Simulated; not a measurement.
# Ga2Ti2F4Pb2Se2, a composed functional: a self-consistent calculation at fixed positions

Program: an electronic-structure code (development build), plane waves with its own PAW datasets. The cell is a stack of two films. It was generated, and needn't be a real material.

## Input

Lengths are in Å, energies in eV and positions fractional. Keys for the starting density, mixing and convergence are left out.

```yaml
crystal:
  lattice:
    - [4.185988, 0.008695, -0.013667]
    - [2.100524, 3.626284, 0.016052]
    - [-0.047104, 0.09108, 14.323981]
  atoms:
    - { symbol: Ga, position: [0.880957, 0.205936, 0.140449] }
    - { symbol: Ga, position: [0.157927, 0.597401, 0.348725] }
    - { symbol: Ti, position: [0.17689, 0.553471, 0.023429] }
    - { symbol: Ti, position: [0.487434, 0.854825, 0.233122] }
    - { symbol: F, position: [0.141465, 0.545084, 0.180533] }
    - { symbol: F, position: [0.538516, 0.859046, 0.406433] }
    - { symbol: F, position: [0.521128, 0.844615, 0.070516] }
    - { symbol: F, position: [0.823215, 0.253616, 0.314908] }
    - { symbol: Pb, position: [0.636093, 0.951918, 0.66916] }
    - { symbol: Pb, position: [0.020324, 0.261373, 0.911662] }
    - { symbol: Se, position: [0.978388, 0.258097, 0.533682] }
    - { symbol: Se, position: [0.314501, 0.670557, 0.804051] }
kpoints:
  mp_grid: { grid: [5, 5, 2], shift: [0.5, 0.5, 0.0] }
magnetization:
  spin_polarized: false
scf:
  occupations: { method: fermi_dirac, width: 0.0368 }
  lower_state_search: "off"
hamiltonian:
  pseudopotentials: { kind: paw }
  xc:
    exchange: { pbe: { weight: 1.0, kappa: 0.818, mu: 0.1609 } }
    correlation: lyp
basis:
  ecutwfc: 420
```

## Result

- Free energy: -50146.6932 eV per cell, -4178.8911 eV per atom (its zero depends on the PAW datasets)
- Energy extrapolated to zero smearing: -50146.6714 eV per cell
- Valence electrons: 138
- k-points at the start of the run: 26
- Spin: not polarised

Electrons near each atom are the smooth valence density's integral over a sphere (radii in Å: Ga 1.40, Ti 1.40, F 0.96, Pb 1.40, Se 1.40). The spheres may overlap, only waves up to 11 Å⁻¹ are summed, and the values aren't ionic charges.

| Atom | Electrons |
|---|---|
| Ga 1 | 12.13 |
| Ga 2 | 11.68 |
| Ti 3 | 10.96 |
| Ti 4 | 10.69 |
| F 5 | 6.70 |
| F 6 | 6.61 |
| F 7 | 6.67 |
| F 8 | 6.65 |
| Pb 9 | 11.90 |
| Pb 10 | 12.28 |
| Se 11 | 14.75 |
| Se 12 | 15.03 |

Long-wave Fourier components of the smooth valence density, as its integral over the cell times exp(-iG·r), in electrons:

| h k l | d, Å | Re | Im |
|---|---|---|---|
| 0 0 1 | 14.323 | 8.86 | -15.9 |
| 0 0 2 | 7.161 | -7.29 | -1.26 |
| 0 0 3 | 4.774 | -3.86 | -0.96 |
| 1 1 0 | 3.631 | 1.43 | -14.3 |
| 0 1 0 | 3.622 | -5.45 | 2.82 |
| 1 0 0 | 3.618 | 13.1 | -10.6 |
| 0 0 4 | 3.581 | -7.91 | -11.1 |
| 0 1 1 | 3.522 | -9.42 | 7.79 |
| 1 1 1 | 3.520 | 4.97 | 6.63 |
| 1 1 -1 | 3.519 | 7.30 | 0.01 |
| 1 0 -1 | 3.518 | -2.28 | -7.33 |
| 0 1 -1 | 3.501 | -8.61 | 0.50 |
| 1 0 1 | 3.498 | 4.78 | -16.9 |
| 0 1 2 | 3.249 | -12.2 | -33.3 |

This state isn't known to be the ground state.
